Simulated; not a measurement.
# Ni4Nd2Si4, a composed functional: a self-consistent calculation at fixed positions

Program: an electronic-structure code (development build), plane waves with its own PAW datasets. The cell is strained, with displaced atoms. It was generated, and needn't be a real material.

## Input

Lengths are in Å, energies in eV and positions fractional. Keys for the starting density, mixing and convergence are left out.

```yaml
crystal:
  lattice:
    - [-1.963321, 2.034477, 4.718034]
    - [3.998335, 0.039789, 0.013369]
    - [2.0429, 5.922795, -4.608992]
  atoms:
    - { symbol: Ni, position: [0.127438, 0.198706, 0.628042] }
    - { symbol: Ni, position: [0.644301, 0.307986, 0.120765] }
    - { symbol: Ni, position: [0.366558, 0.724135, 0.897777] }
    - { symbol: Ni, position: [0.866082, 0.751946, 0.375193] }
    - { symbol: Nd, position: [0.980287, 0.012878, 0.976328] }
    - { symbol: Nd, position: [0.495805, 0.959361, 0.49351] }
    - { symbol: Si, position: [0.009853, 0.386176, 0.29621] }
    - { symbol: Si, position: [0.533874, 0.344536, 0.823754] }
    - { symbol: Si, position: [0.43799, 0.596563, 0.192191] }
    - { symbol: Si, position: [0.942785, 0.645241, 0.678848] }
kpoints:
  mp_grid: { grid: [4, 5, 3], shift: [0.0, 0.5, 0.0] }
magnetization:
  spin_polarized: false
scf:
  occupations: { method: fermi_dirac }
  lower_state_search: "off"
hamiltonian:
  pseudopotentials: { kind: paw }
  xc:
    exchange: { pbe: { weight: 1.0, kappa: 0.899, mu: 0.1215 } }
    correlation: lda
basis:
  ecutwfc: 420
```

## Result

- Free energy: -40437.6581 eV per cell, -4043.7658 eV per atom (its zero depends on the PAW datasets)
- Energy extrapolated to zero smearing: -40437.0734 eV per cell
- Valence electrons: 116
- k-points at the start of the run: 31
- Spin: not polarised

Electrons near each atom are the smooth valence density's integral over a sphere (radii in Å: Ni 1.38, Nd 1.40, Si 1.40). The spheres may overlap, only waves up to 11 Å⁻¹ are summed, and the values aren't ionic charges.

| Atom | Electrons |
|---|---|
| Ni 1 | 18.14 |
| Ni 2 | 18.41 |
| Ni 3 | 18.19 |
| Ni 4 | 18.19 |
| Nd 5 | 11.64 |
| Nd 6 | 11.63 |
| Si 7 | 4.11 |
| Si 8 | 3.90 |
| Si 9 | 3.92 |
| Si 10 | 3.96 |

Long-wave Fourier components of the smooth valence density, as its integral over the cell times exp(-iG·r), in electrons:

| h k l | d, Å | Re | Im |
|---|---|---|---|
| 0 0 1 | 7.253 | 2.29 | -0.30 |
| 1 0 0 | 4.987 | 1.28 | 2.50 |
| 1 0 -1 | 4.696 | -44.6 | -2.26 |
| 1 0 1 | 3.699 | 13.4 | 2.29 |
| 0 1 0 | 3.687 | 8.47 | 2.77 |
| 1 -1 -1 | 3.670 | 8.75 | -0.96 |
| 0 0 2 | 3.627 | 15.4 | 2.33 |
| 0 1 1 | 3.548 | -6.68 | 4.75 |
| 1 -1 0 | 3.487 | 7.41 | -1.59 |
| 1 0 -2 | 3.361 | -4.24 | -1.55 |
| 1 -1 -2 | 3.097 | 4.13 | 7.10 |
| 0 1 -1 | 3.075 | -10.8 | -8.21 |
| 0 1 2 | 2.848 | -36.6 | 5.81 |
| 1 -1 1 | 2.792 | -36.3 | 4.83 |

This state isn't known to be the ground state.
